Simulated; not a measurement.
# CNiO6Sr2, r2SCAN: a self-consistent calculation at fixed positions

Program: an electronic-structure code (development build), plane waves with its own PAW datasets. The cell is a known structure type with other elements put in, at an estimated volume. It was generated, and needn't be a real material.

## Input

Lengths are in Å, energies in eV and positions fractional. Keys for the starting density, mixing and convergence are left out.

```yaml
crystal:
  lattice:
    - [0.0, 5.48043, 0.0]
    - [5.48043, 0.0, 0.0]
    - [2.740215, 2.740215, -3.912708]
  atoms:
    - { symbol: C, position: [0.5, 0.5, 0.0] }
    - { symbol: Ni, position: [0.0, 0.0, 0.0] }
    - { symbol: O, position: [0.2277, 0.2861, 0.0] }
    - { symbol: O, position: [0.2861, 0.7723, 0.0] }
    - { symbol: O, position: [0.7723, 0.7139, 0.0] }
    - { symbol: O, position: [0.7139, 0.2277, 0.0] }
    - { symbol: O, position: [0.2571, 0.2571, 0.4858] }
    - { symbol: O, position: [0.7429, 0.7429, 0.5142] }
    - { symbol: Sr, position: [0.75, 0.25, 0.5] }
    - { symbol: Sr, position: [0.25, 0.75, 0.5] }
kpoints:
  mp_grid: { grid: [4, 4, 5], shift: [0.5, 0.5, 0.5] }
magnetization:
  spin_polarized: false
scf:
  occupations: { method: gaussian, width: 0.0349 }
  lower_state_search: "off"
hamiltonian:
  pseudopotentials: { kind: paw }
  xc: r2scan
basis:
  ecutwfc: 500
```

## Result

- Free energy: -16613.0667 eV per cell, -1661.3067 eV per atom (its zero depends on the PAW datasets)
- Energy extrapolated to zero smearing: -16613.0634 eV per cell
- Valence electrons: 78
- k-points at the start of the run: 40
- Spin: not polarised

Electrons near each atom are the smooth valence density's integral over a sphere (radii in Å: C 1.06, Ni 1.38, O 0.95, Sr 1.40). The spheres may overlap, only waves up to 11 Å⁻¹ are summed, and the values aren't ionic charges.

| Atom | Electrons |
|---|---|
| C 1 | 3.03 |
| Ni 2 | 17.91 |
| O 3 | 5.54 |
| O 4 | 5.54 |
| O 5 | 5.54 |
| O 6 | 5.54 |
| O 7 | 5.55 |
| O 8 | 5.55 |
| Sr 9 | 8.04 |
| Sr 10 | 8.04 |

Long-wave Fourier components of the smooth valence density, as its integral over the cell times exp(-iG·r), in electrons:

| h k l | d, Å | Re | Im |
|---|---|---|---|
| 0 1 0 | 4.489 | 11.3 | 0.00 |
| 0 1 1 | 4.489 | 11.3 | 0.00 |
| 1 0 0 | 4.489 | 11.3 | 0.00 |
| 1 0 1 | 4.489 | 11.3 | 0.00 |
| 0 0 1 | 3.913 | 15.3 | 0.00 |
| 1 1 1 | 3.875 | 14.7 | 0.00 |
| 1 -1 0 | 3.875 | 14.7 | 0.00 |
| 1 1 0 | 2.753 | 13.9 | 0.00 |
| 1 1 2 | 2.753 | 13.9 | 0.00 |
| 1 -1 1 | 2.753 | 13.9 | 0.00 |
| 1 -1 -1 | 2.753 | 13.9 | 0.00 |
| 0 2 1 | 2.740 | 15.5 | 0.00 |
| 2 0 1 | 2.740 | 15.5 | 0.00 |
| 0 1 2 | 2.355 | 10.8 | 0.00 |

This state isn't known to be the ground state.
